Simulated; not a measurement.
# SiC6N6, PBE: a self-consistent calculation at fixed positions

Program: an electronic-structure code (development build), plane waves with its own PAW datasets. The system is an isolated atom, molecule or cluster in a periodic box.

## Input

Lengths are in Å, energies in eV and positions fractional. Keys for the starting density, mixing and convergence are left out.

```yaml
crystal:
  lattice:
    - [13.403982, 0.0, 0.0]
    - [0.0, 13.403982, 0.0]
    - [0.0, 0.0, 13.403982]
  atoms:
    - { symbol: Si, position: [0.5, 0.5, 0.5] }
    - { symbol: C, position: [0.62965181, 0.5, 0.5] }
    - { symbol: "N", position: [0.716193257, 0.5, 0.5] }
    - { symbol: C, position: [0.5, 0.62965181, 0.5] }
    - { symbol: "N", position: [0.5, 0.716193257, 0.5] }
    - { symbol: C, position: [0.37034819, 0.5, 0.5] }
    - { symbol: "N", position: [0.283806743, 0.5, 0.5] }
    - { symbol: C, position: [0.5, 0.37034819, 0.5] }
    - { symbol: "N", position: [0.5, 0.283806743, 0.5] }
    - { symbol: C, position: [0.5, 0.5, 0.62965181] }
    - { symbol: "N", position: [0.5, 0.5, 0.716193257] }
    - { symbol: C, position: [0.5, 0.5, 0.37034819] }
    - { symbol: "N", position: [0.5, 0.5, 0.283806743] }
kpoints:
  mp_grid: { grid: [1, 1, 1], shift: [0.0, 0.0, 0.0] }
magnetization:
  spin_polarized: false
scf:
  occupations: { method: fermi_dirac }
  lower_state_search: "off"
hamiltonian:
  pseudopotentials: { kind: paw }
  xc: pbe
basis:
  ecutwfc: 420
```

## Result

- Free energy: -4428.4827 eV per cell, -340.6525 eV per atom (its zero depends on the PAW datasets)
- Energy extrapolated to zero smearing: -4428.2147 eV per cell
- Valence electrons: 58
- k-points at the start of the run: 1
- Spin: not polarised

Electrons near each atom are the smooth valence density's integral over a sphere (radii in Å: Si 1.40, C 1.06, N 1.02). The spheres may overlap, only waves up to 11 Å⁻¹ are summed, and the values aren't ionic charges.

| Atom | Electrons |
|---|---|
| Si 1 | 6.80 |
| C 2 | 4.80 |
| N 3 | 5.15 |
| C 4 | 4.80 |
| N 5 | 5.15 |
| C 6 | 4.80 |
| N 7 | 5.15 |
| C 8 | 4.80 |
| N 9 | 5.15 |
| C 10 | 4.80 |
| N 11 | 5.15 |
| C 12 | 4.80 |
| N 13 | 5.15 |

Long-wave Fourier components of the smooth valence density, as its integral over the cell times exp(-iG·r), in electrons:

| h k l | d, Å | Re | Im |
|---|---|---|---|
| 0 0 1 | 13.404 | -46.0 | 0.00 |
| 0 1 0 | 13.404 | -46.0 | 0.00 |
| 1 0 0 | 13.404 | -46.0 | 0.00 |
| 0 1 1 | 9.478 | 34.7 | 0.00 |
| 0 1 -1 | 9.478 | 34.7 | 0.00 |
| 1 0 1 | 9.478 | 34.7 | 0.00 |
| 1 0 -1 | 9.478 | 34.7 | 0.00 |
| 1 1 0 | 9.478 | 34.7 | 0.00 |
| 1 -1 0 | 9.478 | 34.7 | 0.00 |
| 1 1 1 | 7.739 | -23.8 | 0.00 |
| 1 1 -1 | 7.739 | -23.8 | 0.00 |
| 1 -1 1 | 7.739 | -23.8 | 0.00 |
| 1 -1 -1 | 7.739 | -23.8 | 0.00 |
| 0 0 2 | 6.702 | 26.7 | 0.00 |

This state isn't known to be the ground state.
